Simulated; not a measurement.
# F6NaYP2, PBE: a self-consistent calculation at fixed positions

Program: an electronic-structure code (development build), plane waves with its own PAW datasets. The cell is a known structure type with other elements put in, at an estimated volume. It was generated, and needn't be a real material.

## Input

Lengths are in Å, energies in eV and positions fractional. Keys for the starting density, mixing and convergence are left out.

```yaml
crystal:
  lattice:
    - [0.0, 4.226718, 4.226718]
    - [4.226718, 0.0, 4.226718]
    - [4.226718, 4.226718, 0.0]
  atoms:
    - { symbol: F, position: [0.775, 0.225, 0.225] }
    - { symbol: F, position: [0.225, 0.775, 0.225] }
    - { symbol: F, position: [0.225, 0.775, 0.775] }
    - { symbol: F, position: [0.775, 0.225, 0.775] }
    - { symbol: F, position: [0.225, 0.225, 0.775] }
    - { symbol: F, position: [0.775, 0.775, 0.225] }
    - { symbol: Na, position: [0.5, 0.5, 0.5] }
    - { symbol: "Y", position: [0.0, 0.0, 0.0] }
    - { symbol: P, position: [0.25, 0.25, 0.25] }
    - { symbol: P, position: [0.75, 0.75, 0.75] }
kpoints:
  mp_grid: { grid: [4, 4, 4], shift: [0.0, 0.0, 0.0] }
magnetization:
  spin_polarized: false
scf:
  occupations: { method: gaussian, width: 0.2758 }
  lower_state_search: "off"
hamiltonian:
  pseudopotentials: { kind: paw }
  xc: pbe
basis:
  ecutwfc: 420
```

## Result

- Free energy: -11692.7261 eV per cell, -1169.2726 eV per atom (its zero depends on the PAW datasets)
- Energy extrapolated to zero smearing: -11692.5296 eV per cell
- Valence electrons: 72
- k-points at the start of the run: 8
- Spin: not polarised

Electrons near each atom are the smooth valence density's integral over a sphere (radii in Å: F 0.96, Na 1.40, Y 1.40, P 1.39). The spheres may overlap, only waves up to 11 Å⁻¹ are summed, and the values aren't ionic charges.

| Atom | Electrons |
|---|---|
| F 1 | 6.75 |
| F 2 | 6.75 |
| F 3 | 6.75 |
| F 4 | 6.75 |
| F 5 | 6.75 |
| F 6 | 6.75 |
| Na 7 | 8.39 |
| Y 8 | 10.84 |
| P 9 | 3.47 |
| P 10 | 3.47 |

Long-wave Fourier components of the smooth valence density, as its integral over the cell times exp(-iG·r), in electrons:

| h k l | d, Å | Re | Im |
|---|---|---|---|
| 0 0 1 | 4.881 | 6.23 | 0.00 |
| 0 1 0 | 4.881 | 6.23 | 0.00 |
| 1 0 0 | 4.881 | 6.23 | 0.00 |
| 1 1 1 | 4.881 | 6.23 | 0.00 |
| 0 1 1 | 4.227 | 22.6 | 0.00 |
| 1 0 1 | 4.227 | 22.6 | 0.00 |
| 1 1 0 | 4.227 | 22.6 | 0.00 |
| 0 1 -1 | 2.989 | 5.19 | 0.00 |
| 1 0 -1 | 2.989 | 5.19 | 0.00 |
| 1 1 2 | 2.989 | 5.19 | 0.00 |
| 1 2 1 | 2.989 | 5.19 | 0.00 |
| 1 -1 0 | 2.989 | 5.19 | 0.00 |
| 2 1 1 | 2.989 | 5.19 | 0.00 |
| 0 1 2 | 2.549 | -3.16 | 0.00 |

This state isn't known to be the ground state.
